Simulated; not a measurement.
# SbMgTl, a composed functional: a self-consistent calculation at fixed positions

Program: an electronic-structure code (development build), plane waves with its own PAW datasets. The cell is a known structure type with other elements put in, then strained and with its atoms displaced. It was generated, and needn't be a real material.

## Input

Lengths are in Å, energies in eV and positions fractional. Keys for the starting density, mixing and convergence are left out.

```yaml
crystal:
  lattice:
    - [-0.009758, 3.390861, 3.441633]
    - [3.393469, 0.011651, 3.420224]
    - [3.398516, 3.3745, 0.006603]
  atoms:
    - { symbol: Sb, position: [0.958222, 0.024516, 0.982045] }
    - { symbol: Mg, position: [0.512052, 0.501475, 0.483149] }
    - { symbol: Tl, position: [0.261639, 0.262758, 0.204246] }
kpoints:
  mp_grid: { grid: [5, 5, 5], shift: [0.5, 0.0, 0.0] }
magnetization:
  spin_polarized: false
scf:
  occupations: { method: fermi_dirac }
  lower_state_search: "off"
hamiltonian:
  pseudopotentials: { kind: paw }
  xc: { exchange: { slater: 0.62, b88: 0.38 }, correlation: lda }
basis:
  ecutwfc: 420
```

## Result

- Free energy: -19649.3771 eV per cell, -6549.7924 eV per atom (its zero depends on the PAW datasets)
- Energy extrapolated to zero smearing: -19649.3585 eV per cell
- Valence electrons: 38
- k-points at the start of the run: 63
- Spin: not polarised

Electrons near each atom are the smooth valence density's integral over a sphere (radii in Å: Sb 1.40, Mg 1.40, Tl 1.40). The spheres may overlap, only waves up to 11 Å⁻¹ are summed, and the values aren't ionic charges.

| Atom | Electrons |
|---|---|
| Sb 1 | 13.17 |
| Mg 2 | 8.86 |
| Tl 3 | 11.53 |

Long-wave Fourier components of the smooth valence density, as its integral over the cell times exp(-iG·r), in electrons:

| h k l | d, Å | Re | Im |
|---|---|---|---|
| 1 0 0 | 3.946 | 1.94 | -5.40 |
| 1 1 1 | 3.931 | 1.47 | 10.9 |
| 0 0 1 | 3.921 | 5.36 | -8.03 |
| 0 1 0 | 3.913 | 2.06 | -10.3 |
| 1 1 0 | 3.428 | 9.41 | 1.64 |
| 0 1 1 | 3.401 | 9.50 | -1.30 |
| 1 0 1 | 3.377 | 8.85 | 2.12 |
| 1 0 -1 | 2.419 | 18.3 | -1.91 |
| 2 1 1 | 2.415 | 18.0 | 3.33 |
| 1 2 1 | 2.409 | 18.8 | 0.84 |
| 1 -1 0 | 2.398 | 18.0 | 2.51 |
| 0 1 -1 | 2.396 | 18.0 | -4.46 |
| 1 1 2 | 2.395 | 17.8 | 5.25 |
| 2 1 0 | 2.070 | 0.77 | 7.02 |

This state isn't known to be the ground state.
